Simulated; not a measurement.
# CoI2, r2SCAN: a self-consistent calculation at fixed positions

Program: an electronic-structure code (development build), plane waves with its own PAW datasets. The system is an isolated atom, molecule or cluster in a periodic box.

## Input

Lengths are in Å, energies in eV and positions fractional. Keys for the starting density, mixing and convergence are left out.

```yaml
crystal:
  lattice:
    - [17.072889, 0.0, 0.0]
    - [0.0, 17.072889, 0.0]
    - [0.0, 0.0, 17.072889]
  atoms:
    - { symbol: Co, position: [0.5, 0.5, 0.5], spin: 3 }
    - { symbol: I, position: [0.5, 0.5, 0.649684035] }
    - { symbol: I, position: [0.5, 0.5, 0.350315965] }
kpoints:
  mp_grid: { grid: [1, 1, 1], shift: [0.0, 0.0, 0.0] }
magnetization:
  spin_polarized: true
scf:
  occupations: { method: fermi_dirac }
hamiltonian:
  pseudopotentials: { kind: paw }
  xc: r2scan
total_charge: -1
basis:
  ecutwfc: 500
```

## Result

- Free energy: -20190.3805 eV per cell, -6730.1268 eV per atom (its zero depends on the PAW datasets)
- Energy extrapolated to zero smearing: -20190.3805 eV per cell
- Valence electrons: 52
- k-points at the start of the run: 1 (the crystal's symmetry wasn't imposed)
- Spin: collinear
- Total spin moment of the cell: about 2.0 μB

Electrons near each atom are the smooth valence density's integral over a sphere (radii in Å: Co 1.39, I 1.40). The spheres may overlap, only waves up to 11 Å⁻¹ are summed, and the values aren't ionic charges. The spin moments are the program's own, from other spheres that don't overlap.

| Atom | Electrons | Spin moment, μB |
|---|---|---|
| Co 1 | 16.07 | 1.95 |
| I 2 | 15.12 | 0.00 |
| I 3 | 15.12 | 0.00 |

Long-wave Fourier components of the smooth valence density, as its integral over the cell times exp(-iG·r), in electrons:

| h k l | d, Å | Re | Im |
|---|---|---|---|
| 0 0 1 | 17.073 | -37.0 | 0.00 |
| 0 1 0 | 17.073 | -51.0 | 0.00 |
| 1 0 0 | 17.073 | -51.0 | 0.00 |
| 0 1 1 | 12.072 | 36.4 | 0.00 |
| 0 1 -1 | 12.072 | 36.4 | 0.00 |
| 1 0 1 | 12.072 | 36.4 | 0.00 |
| 1 0 -1 | 12.072 | 36.4 | 0.00 |
| 1 1 0 | 12.072 | 50.1 | 0.00 |
| 1 -1 0 | 12.072 | 50.1 | 0.00 |
| 1 1 1 | 9.857 | -35.7 | 0.00 |
| 1 1 -1 | 9.857 | -35.7 | 0.00 |
| 1 -1 1 | 9.857 | -35.7 | 0.00 |
| 1 -1 -1 | 9.857 | -35.7 | 0.00 |
| 0 0 2 | 8.536 | 6.34 | 0.00 |

This state isn't known to be the ground state.
